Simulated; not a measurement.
# Ru4Zr4, BLYP: a self-consistent calculation at fixed positions

Program: an electronic-structure code (development build), plane waves with its own PAW datasets. The cell is disordered. It was generated, and needn't be a real material.

## Input

Lengths are in Å, energies in eV and positions fractional. Keys for the starting density, mixing and convergence are left out.

```yaml
crystal:
  lattice:
    - [6.066733, 0.352392, 0.150083]
    - [0.22784, 4.920649, 0.18678]
    - [-0.634601, 0.819486, 5.224189]
  atoms:
    - { symbol: Ru, position: [0.84798, 0.195808, 0.84307] }
    - { symbol: Ru, position: [0.617946, 0.107686, 0.222044] }
    - { symbol: Ru, position: [0.088647, 0.56995, 0.920481] }
    - { symbol: Ru, position: [0.938906, 0.627462, 0.343705] }
    - { symbol: Zr, position: [0.292386, 0.039052, 0.865253] }
    - { symbol: Zr, position: [0.12195, 0.10586, 0.336457] }
    - { symbol: Zr, position: [0.672038, 0.761455, 0.69445] }
    - { symbol: Zr, position: [0.386809, 0.567966, 0.327051] }
kpoints:
  mp_grid: { grid: [3, 4, 4], shift: [0.0, 0.0, 0.0] }
magnetization:
  spin_polarized: false
scf:
  occupations: { method: fermi_dirac }
  lower_state_search: "off"
hamiltonian:
  pseudopotentials: { kind: paw }
  xc: blyp
basis:
  ecutwfc: 420
```

## Result

- Free energy: -40354.7498 eV per cell, -5044.3437 eV per atom (its zero depends on the PAW datasets)
- Energy extrapolated to zero smearing: -40354.5823 eV per cell
- Valence electrons: 112
- k-points at the start of the run: 26
- Spin: not polarised

Electrons near each atom are the smooth valence density's integral over a sphere (radii in Å: Ru 1.40, Zr 1.40). The spheres may overlap, only waves up to 11 Å⁻¹ are summed, and the values aren't ionic charges.

| Atom | Electrons |
|---|---|
| Ru 1 | 15.21 |
| Ru 2 | 15.18 |
| Ru 3 | 15.32 |
| Ru 4 | 15.22 |
| Zr 5 | 10.34 |
| Zr 6 | 10.29 |
| Zr 7 | 10.27 |
| Zr 8 | 10.25 |

Long-wave Fourier components of the smooth valence density, as its integral over the cell times exp(-iG·r), in electrons:

| h k l | d, Å | Re | Im |
|---|---|---|---|
| 1 0 0 | 6.010 | 15.1 | 4.65 |
| 0 0 1 | 5.203 | 7.98 | -7.28 |
| 0 1 0 | 4.807 | 1.83 | -0.66 |
| 1 0 -1 | 4.162 | 8.52 | -9.19 |
| 1 1 0 | 4.003 | -10.2 | 7.92 |
| 0 1 1 | 3.937 | 3.45 | -7.60 |
| 1 0 1 | 3.740 | 1.33 | 2.05 |
| 1 -1 0 | 3.547 | -16.9 | 3.18 |
| 1 1 1 | 3.323 | 17.1 | 6.10 |
| 1 -1 -1 | 3.264 | -9.82 | 2.62 |
| 0 1 -1 | 3.229 | 3.31 | -11.7 |
| 1 1 -1 | 3.041 | -11.7 | 3.76 |
| 2 0 0 | 3.005 | 1.52 | -4.49 |
| 2 0 -1 | 2.733 | 0.46 | 10.1 |

This state isn't known to be the ground state.
